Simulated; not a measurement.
# Ag4Sb2, PBE: a self-consistent calculation at fixed positions

Program: an electronic-structure code (development build), plane waves with its own PAW datasets. The cell is a known structure type with other elements put in, at an estimated volume. It was generated, and needn't be a real material.

## Input

Lengths are in Å, energies in eV and positions fractional. Keys for the starting density, mixing and convergence are left out.

```yaml
crystal:
  lattice:
    - [4.287048, 0.0, 0.0]
    - [0.0, 4.287048, 0.0]
    - [0.0, 0.0, 6.541376]
  atoms:
    - { symbol: Ag, position: [0.0, 0.0, 0.0] }
    - { symbol: Ag, position: [0.5, 0.5, 0.0] }
    - { symbol: Sb, position: [0.5, 0.0, 0.7] }
    - { symbol: Sb, position: [0.0, 0.5, 0.3] }
    - { symbol: Ag, position: [0.5, 0.0, 0.27] }
    - { symbol: Ag, position: [0.0, 0.5, 0.73] }
kpoints:
  mp_grid: { grid: [4, 4, 3], shift: [0.0, 0.0, 0.5] }
magnetization:
  spin_polarized: false
scf:
  occupations: { method: fermi_dirac, width: 0.0273 }
  lower_state_search: "off"
hamiltonian:
  pseudopotentials: { kind: paw }
  xc: pbe
basis:
  ecutwfc: 420
```

## Result

- Free energy: -43330.6929 eV per cell, -7221.7822 eV per atom (its zero depends on the PAW datasets)
- Energy extrapolated to zero smearing: -43330.6865 eV per cell
- Valence electrons: 106
- k-points at the start of the run: 12
- Spin: not polarised

Electrons near each atom are the smooth valence density's integral over a sphere (radii in Å: Ag 1.40, Sb 1.40). The spheres may overlap, only waves up to 11 Å⁻¹ are summed, and the values aren't ionic charges.

| Atom | Electrons |
|---|---|
| Ag 1 | 18.21 |
| Ag 2 | 18.21 |
| Sb 3 | 13.07 |
| Sb 4 | 13.07 |
| Ag 5 | 18.14 |
| Ag 6 | 18.14 |

Long-wave Fourier components of the smooth valence density, as its integral over the cell times exp(-iG·r), in electrons:

| h k l | d, Å | Re | Im |
|---|---|---|---|
| 0 0 1 | 6.541 | 22.1 | 0.00 |
| 0 1 1 | 3.586 | 0.00 | -8.80 |
| 0 1 -1 | 3.586 | 0.00 | 8.80 |
| 1 0 1 | 3.586 | 0.00 | 8.80 |
| 1 0 -1 | 3.586 | 0.00 | -8.80 |
| 0 0 2 | 3.271 | -14.5 | 0.00 |
| 1 1 0 | 3.031 | -17.8 | 0.00 |
| 1 -1 0 | 3.031 | -17.8 | 0.00 |
| 1 1 1 | 2.750 | 31.6 | 0.00 |
| 1 1 -1 | 2.750 | 31.6 | 0.00 |
| 1 -1 1 | 2.750 | 31.6 | 0.00 |
| 1 -1 -1 | 2.750 | 31.6 | 0.00 |
| 0 1 2 | 2.600 | 0.00 | -3.56 |
| 0 1 -2 | 2.600 | 0.00 | 3.56 |

This state isn't known to be the ground state.
